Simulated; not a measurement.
# Pb3Dy, r2SCAN +U: a self-consistent calculation at fixed positions

Program: an electronic-structure code (development build), plane waves with its own PAW datasets. The cell is a known structure type with other elements put in, then strained and with its atoms displaced. It was generated, and needn't be a real material.

## Input

Lengths are in Å, energies in eV and positions fractional. Keys for the starting density, mixing and convergence are left out.

```yaml
crystal:
  lattice:
    - [4.799799, 0.007111, 0.028929]
    - [0.007111, 4.686953, 0.001366]
    - [0.028929, 0.001366, 4.794879]
  atoms:
    - { symbol: Pb, position: [0.07708, 0.536727, 0.440431], spin: 0.0 }
    - { symbol: Pb, position: [0.472913, 0.947787, 0.564895], spin: 0.0 }
    - { symbol: Pb, position: [0.474187, 0.562833, 0.955828], spin: 0.0 }
    - { symbol: Dy, position: [0.992244, 0.048763, 0.968584], spin: 5.0 }
kpoints:
  mp_grid: { grid: [4, 4, 4], shift: [0.5, 0.5, 0.5] }
magnetization:
  spin_polarized: true
  magnetic_field: 51.88
scf:
  occupations: { method: fermi_dirac }
hamiltonian:
  pseudopotentials: { kind: paw }
  xc: r2scan
  hubbard:
    projectors: all-electron-ortho-atomic
    sites: [{ species: Dy, l: f, u_eff: 2.12 }]
basis:
  ecutwfc: 500
```

## Result

- Free energy: -46380.3826 eV per cell, -11595.0957 eV per atom (its zero depends on the PAW datasets)
- Energy extrapolated to zero smearing: -46380.3312 eV per cell
- Valence electrons: 62
- k-points at the start of the run: 32
- Spin: collinear
- Total spin moment of the cell: about 4.5 μB

Electrons near each atom are the smooth valence density's integral over a sphere (radii in Å: Pb 1.40, Dy 1.40). The spheres may overlap, only waves up to 11 Å⁻¹ are summed, and the values aren't ionic charges. The spin moments are the program's own, from other spheres that don't overlap.

| Atom | Electrons | Spin moment, μB |
|---|---|---|
| Pb 1 | 12.20 | -0.01 |
| Pb 2 | 12.32 | -0.01 |
| Pb 3 | 12.28 | 0.00 |
| Dy 4 | 17.86 | 4.47 |

Eigenvalues of the Hubbard occupation matrices (spin up; spin down):

- Dy 4 4f: 1.00 1.00 1.00 1.00 1.00 1.00 1.00; 0.00 0.00 0.00 0.00 0.60 0.98 0.99

Long-wave Fourier components of the smooth valence density, as its integral over the cell times exp(-iG·r), in electrons:

| h k l | d, Å | Re | Im |
|---|---|---|---|
| 1 0 0 | 4.800 | 4.50 | -7.69 |
| 0 0 1 | 4.795 | 6.35 | 6.43 |
| 0 1 0 | 4.687 | 5.23 | 5.00 |
| 1 0 1 | 3.413 | 5.40 | -1.37 |
| 1 0 -1 | 3.372 | 6.61 | 9.83 |
| 1 1 0 | 3.358 | 7.54 | -3.91 |
| 0 1 1 | 3.353 | 5.07 | 1.42 |
| 0 1 -1 | 3.351 | 5.93 | -11.7 |
| 1 -1 0 | 3.348 | 3.44 | 12.5 |
| 1 1 1 | 2.762 | 32.0 | -2.07 |
| 1 -1 1 | 2.756 | 27.2 | 8.43 |
| 1 1 -1 | 2.739 | 23.8 | -9.18 |
| 1 -1 -1 | 2.735 | 30.2 | 1.38 |
| 2 0 0 | 2.400 | 24.4 | -0.04 |

This state isn't known to be the ground state. An open f shell has many self-consistent states, and a run often ends in a higher one.
